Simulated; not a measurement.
# Pt8Ge8, a composed functional: a self-consistent calculation at fixed positions

Program: an electronic-structure code (development build), plane waves with its own PAW datasets. The cell is a slab in vacuum. It was generated, and needn't be a real material.

## Input

Lengths are in Å, energies in eV and positions fractional. Keys for the starting density, mixing and convergence are left out.

```yaml
crystal:
  lattice:
    - [6.19059, 0.0, 0.0]
    - [-0.018009, 5.933054, 0.0]
    - [0.0, 0.0, 22.87427392]
  atoms:
    - { symbol: Pt, position: [0.19563, 0.011301, 0.3715965] }
    - { symbol: Pt, position: [0.238605, 0.986831, 0.53827352] }
    - { symbol: Pt, position: [0.733545, 0.481168, 0.46905868] }
    - { symbol: Pt, position: [0.759138, 0.471262, 0.6199128] }
    - { symbol: Pt, position: [0.319786, 0.508544, 0.39366764] }
    - { symbol: Pt, position: [0.348424, 0.502051, 0.53998071] }
    - { symbol: Pt, position: [0.809357, 0.008724, 0.45906853] }
    - { symbol: Pt, position: [0.872678, 0.982383, 0.61914214] }
    - { symbol: Ge, position: [0.591244, 0.169276, 0.3759809] }
    - { symbol: Ge, position: [0.624257, 0.153454, 0.54319404] }
    - { symbol: Ge, position: [0.15456, 0.301078, 0.46517185] }
    - { symbol: Ge, position: [0.176373, 0.316008, 0.62165517] }
    - { symbol: Ge, position: [0.8882, 0.694443, 0.37995652] }
    - { symbol: Ge, position: [0.981989, 0.666601, 0.53799625] }
    - { symbol: Ge, position: [0.45183, 0.816632, 0.45510883] }
    - { symbol: Ge, position: [0.469689, 0.803896, 0.62840351] }
kpoints:
  mp_grid: { grid: [3, 3, 1], shift: [0.0, 0.5, 0.0] }
magnetization:
  spin_polarized: false
scf:
  occupations: { method: fermi_dirac }
  lower_state_search: "off"
hamiltonian:
  pseudopotentials: { kind: paw }
  xc: { exchange: r2scan, correlation: pbe }
efield:
  axis: 3
  dipole_correction: true
basis:
  ecutwfc: 500
```

## Result

- Free energy: -134695.4637 eV per cell, -8418.4665 eV per atom (its zero depends on the PAW datasets)
- Energy extrapolated to zero smearing: -134695.3441 eV per cell
- Valence electrons: 256
- k-points at the start of the run: 5
- Spin: not polarised

Electrons near each atom are the smooth valence density's integral over a sphere (radii in Å: Pt 1.40, Ge 1.40). The spheres may overlap, only waves up to 11 Å⁻¹ are summed, and the values aren't ionic charges.

| Atom | Electrons |
|---|---|
| Pt 1 | 16.83 |
| Pt 2 | 17.17 |
| Pt 3 | 17.08 |
| Pt 4 | 16.87 |
| Pt 5 | 17.05 |
| Pt 6 | 17.22 |
| Pt 7 | 17.15 |
| Pt 8 | 16.88 |
| Ge 9 | 12.75 |
| Ge 10 | 13.15 |
| Ge 11 | 13.25 |
| Ge 12 | 12.77 |
| Ge 13 | 12.69 |
| Ge 14 | 13.18 |
| Ge 15 | 13.15 |
| Ge 16 | 12.64 |

Long-wave Fourier components of the smooth valence density, as its integral over the cell times exp(-iG·r), in electrons:

| h k l | d, Å | Re | Im |
|---|---|---|---|
| 0 0 1 | 22.874 | -215 | 1.61 |
| 0 0 2 | 11.437 | 116 | -1.92 |
| 0 0 3 | 7.625 | -11.9 | 0.63 |
| 1 0 0 | 6.191 | -2.34 | -2.80 |
| 1 0 1 | 5.976 | -7.93 | 6.10 |
| 1 0 -1 | 5.976 | 13.3 | -0.86 |
| 0 1 0 | 5.933 | 3.05 | -1.30 |
| 0 1 1 | 5.743 | -0.69 | -3.21 |
| 0 1 -1 | 5.743 | -0.88 | 5.96 |
| 0 0 4 | 5.719 | -46.9 | 1.28 |
| 1 0 2 | 5.444 | 8.57 | -7.82 |
| 1 0 -2 | 5.444 | -15.3 | 3.46 |
| 0 1 2 | 5.267 | -4.75 | 3.57 |
| 0 1 -2 | 5.267 | -3.16 | -6.66 |

This state isn't known to be the ground state.
